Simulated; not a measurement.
# LiSi3Au, PBE: a self-consistent calculation at fixed positions

Program: an electronic-structure code (development build), plane waves with its own PAW datasets. The cell is a known structure type with other elements put in, then strained and with its atoms displaced. It was generated, and needn't be a real material.

## Input

Lengths are in Å, energies in eV and positions fractional. Keys for the starting density, mixing and convergence are left out.

```yaml
crystal:
  lattice:
    - [-0.042316, 4.221089, -0.072625]
    - [4.314942, -0.042316, -0.043397]
    - [2.191481, 2.18171, -5.624521]
  atoms:
    - { symbol: Li, position: [0.619352, 0.619009, 0.746244] }
    - { symbol: Si, position: [0.764966, 0.247252, 0.491771] }
    - { symbol: Si, position: [0.250993, 0.755946, 0.493759] }
    - { symbol: Au, position: [0.006821, 0.009502, 0.000131] }
    - { symbol: Si, position: [0.387716, 0.375199, 0.2325] }
kpoints:
  mp_grid: { grid: [5, 5, 3], shift: [0.5, 0.0, 0.0] }
magnetization:
  spin_polarized: false
scf:
  occupations: { method: fermi_dirac }
  lower_state_search: "off"
hamiltonian:
  pseudopotentials: { kind: paw }
  xc: pbe
basis:
  ecutwfc: 420
```

## Result

- Free energy: -15258.9701 eV per cell, -3051.7940 eV per atom (its zero depends on the PAW datasets)
- Energy extrapolated to zero smearing: -15258.9315 eV per cell
- Valence electrons: 34
- k-points at the start of the run: 38
- Spin: not polarised

Electrons near each atom are the smooth valence density's integral over a sphere (radii in Å: Li 1.40, Si 1.40, Au 1.40). The spheres may overlap, only waves up to 11 Å⁻¹ are summed, and the values aren't ionic charges.

| Atom | Electrons |
|---|---|
| Li 1 | 2.88 |
| Si 2 | 3.02 |
| Si 3 | 2.99 |
| Au 4 | 17.58 |
| Si 5 | 3.12 |

Long-wave Fourier components of the smooth valence density, as its integral over the cell times exp(-iG·r), in electrons:

| h k l | d, Å | Re | Im |
|---|---|---|---|
| 0 0 1 | 5.563 | 11.2 | -0.47 |
| 0 1 1 | 4.050 | 11.3 | -1.30 |
| 0 1 0 | 3.994 | 11.5 | -0.73 |
| 1 0 1 | 3.990 | 11.3 | -0.96 |
| 1 0 0 | 3.901 | 11.3 | -0.34 |
| 1 -1 0 | 3.047 | 12.7 | 0.20 |
| 1 1 1 | 2.986 | 12.5 | -0.96 |
| 0 1 2 | 2.841 | 13.1 | -1.10 |
| 1 0 2 | 2.834 | 13.1 | -0.94 |
| 0 1 -1 | 2.784 | 12.6 | 0.01 |
| 0 0 2 | 2.782 | 10.0 | -0.13 |
| 1 0 -1 | 2.740 | 12.4 | 0.20 |
| 1 -1 1 | 2.684 | 11.8 | 1.21 |
| 1 1 2 | 2.674 | 11.6 | -0.03 |

This state isn't known to be the ground state.
